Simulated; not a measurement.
# Si2Ir2Y, a composed functional: a self-consistent calculation at fixed positions

Program: an electronic-structure code (development build), plane waves with its own PAW datasets. The cell is disordered. It was generated, and needn't be a real material.

## Input

Lengths are in Å, energies in eV and positions fractional. Keys for the starting density, mixing and convergence are left out.

```yaml
crystal:
  lattice:
    - [4.061154, -0.03502, 0.110798]
    - [-0.096396, 4.701454, 0.600152]
    - [-0.100119, 0.08813, 4.365777]
  atoms:
    - { symbol: Si, position: [0.930614, 0.675797, 0.009326] }
    - { symbol: Si, position: [0.464662, 0.890557, 0.681099] }
    - { symbol: Ir, position: [0.915636, 0.173508, 0.851586] }
    - { symbol: Ir, position: [0.932022, 0.658676, 0.511652] }
    - { symbol: "Y", position: [0.420209, 0.34614, 0.244524] }
kpoints:
  mp_grid: { grid: [5, 4, 4], shift: [0.5, 0.0, 0.5] }
magnetization:
  spin_polarized: false
scf:
  occupations: { method: fermi_dirac }
  lower_state_search: "off"
hamiltonian:
  pseudopotentials: { kind: paw }
  xc: { exchange: { b88: 0.47, rpbe: 0.53 }, correlation: lyp }
basis:
  ecutwfc: 420
```

## Result

- Free energy: -29030.8439 eV per cell, -5806.1688 eV per atom (its zero depends on the PAW datasets)
- Energy extrapolated to zero smearing: -29030.8053 eV per cell
- Valence electrons: 53
- k-points at the start of the run: 40
- Spin: not polarised

Electrons near each atom are the smooth valence density's integral over a sphere (radii in Å: Si 1.40, Ir 1.40, Y 1.40). The spheres may overlap, only waves up to 11 Å⁻¹ are summed, and the values aren't ionic charges.

| Atom | Electrons |
|---|---|
| Si 1 | 4.65 |
| Si 2 | 3.76 |
| Ir 3 | 16.27 |
| Ir 4 | 16.60 |
| Y 5 | 9.19 |

Long-wave Fourier components of the smooth valence density, as its integral over the cell times exp(-iG·r), in electrons:

| h k l | d, Å | Re | Im |
|---|---|---|---|
| 0 1 0 | 4.687 | -4.76 | -3.44 |
| 0 0 1 | 4.320 | -3.72 | 5.79 |
| 1 0 0 | 4.061 | 16.1 | 8.66 |
| 0 1 1 | 3.439 | 9.46 | -6.26 |
| 1 -1 0 | 3.110 | 1.72 | -3.06 |
| 1 1 0 | 3.030 | -1.01 | 5.21 |
| 1 0 1 | 2.971 | -9.18 | 10.4 |
| 0 1 -1 | 2.967 | 5.49 | -20.0 |
| 1 0 -1 | 2.947 | 3.93 | -11.6 |
| 1 -1 -1 | 2.641 | 10.1 | 17.8 |
| 1 1 1 | 2.608 | 19.4 | -1.97 |
| 1 -1 1 | 2.421 | -6.43 | 7.38 |
| 1 1 -1 | 2.371 | 2.99 | -9.91 |
| 0 2 0 | 2.344 | -8.76 | -9.30 |

This state isn't known to be the ground state.
